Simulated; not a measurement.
# Li4Ga4S8, PBE: a self-consistent calculation at fixed positions

Program: an electronic-structure code (development build), plane waves with its own PAW datasets. The cell is strained, with displaced atoms. It was generated, and needn't be a real material.

## Input

Lengths are in Å, energies in eV and positions fractional. Keys for the starting density, mixing and convergence are left out.

```yaml
crystal:
  lattice:
    - [6.513657, -0.039679, 0.008083]
    - [-0.047914, 7.81727, 0.056107]
    - [0.007735, 0.044461, 6.255513]
  atoms:
    - { symbol: Li, position: [0.425567, 0.141314, 0.126371] }
    - { symbol: Li, position: [0.578424, 0.862162, 0.666038] }
    - { symbol: Li, position: [0.093893, 0.637104, 0.629829] }
    - { symbol: Li, position: [0.924338, 0.362851, 0.134954] }
    - { symbol: Ga, position: [0.086232, 0.121927, 0.593044] }
    - { symbol: Ga, position: [0.926123, 0.888374, 0.096658] }
    - { symbol: Ga, position: [0.431004, 0.610088, 0.103419] }
    - { symbol: Ga, position: [0.58841, 0.369813, 0.597702] }
    - { symbol: S, position: [0.092069, 0.627032, 0.010217] }
    - { symbol: S, position: [0.912959, 0.363734, 0.520562] }
    - { symbol: S, position: [0.374507, 0.127103, 0.509251] }
    - { symbol: S, position: [0.609621, 0.864133, 0.998875] }
    - { symbol: S, position: [0.064921, 0.125586, 0.003979] }
    - { symbol: S, position: [0.913235, 0.887618, 0.488734] }
    - { symbol: S, position: [0.428046, 0.629476, 0.498413] }
    - { symbol: S, position: [0.559728, 0.376729, 0.973764] }
kpoints:
  mp_grid: { grid: [3, 3, 3], shift: [0.5, 0.0, 0.5] }
magnetization:
  spin_polarized: false
scf:
  occupations: { method: gaussian, width: 0.1261 }
  lower_state_search: "off"
hamiltonian:
  pseudopotentials: { kind: paw }
  xc: pbe
basis:
  ecutwfc: 420
```

## Result

- Free energy: -23181.7618 eV per cell, -1448.8601 eV per atom (its zero depends on the PAW datasets)
- Energy extrapolated to zero smearing: -23181.7618 eV per cell
- Valence electrons: 112
- k-points at the start of the run: 14
- Spin: not polarised

Electrons near each atom are the smooth valence density's integral over a sphere (radii in Å: Li 1.40, Ga 1.40, S 1.32). The spheres may overlap, only waves up to 11 Å⁻¹ are summed, and the values aren't ionic charges.

| Atom | Electrons |
|---|---|
| Li 1 | 2.95 |
| Li 2 | 3.18 |
| Li 3 | 2.93 |
| Li 4 | 2.96 |
| Ga 5 | 12.68 |
| Ga 6 | 12.43 |
| Ga 7 | 12.23 |
| Ga 8 | 12.22 |
| S 9 | 5.39 |
| S 10 | 5.49 |
| S 11 | 5.65 |
| S 12 | 5.51 |
| S 13 | 5.48 |
| S 14 | 5.39 |
| S 15 | 5.35 |
| S 16 | 5.47 |

Long-wave Fourier components of the smooth valence density, as the integral over the cell of the density times exp(-iG·r), in electrons:

| h k l | d, Å | Re | Im |
|---|---|---|---|
| 0 1 0 | 7.816 | 0.68 | -1.85 |
| 1 0 0 | 6.513 | 0.67 | 0.00 |
| 0 0 1 | 6.255 | 0.06 | 0.72 |
| 1 -1 0 | 5.034 | 26.1 | 0.87 |
| 1 1 0 | 4.974 | 24.1 | -0.79 |
| 0 1 1 | 4.918 | 12.4 | 20.2 |
| 0 1 -1 | 4.850 | -13.7 | 20.4 |
| 1 0 1 | 4.517 | -1.20 | 0.21 |
| 1 0 -1 | 4.506 | 0.01 | 2.47 |
| 1 -1 -1 | 3.936 | -5.44 | 12.6 |
| 1 1 1 | 3.914 | 6.87 | 11.0 |
| 0 2 0 | 3.908 | 1.14 | -0.09 |
| 1 -1 1 | 3.908 | 8.58 | 8.48 |
| 1 1 -1 | 3.872 | -6.03 | 13.2 |

This state isn't known to be the ground state.
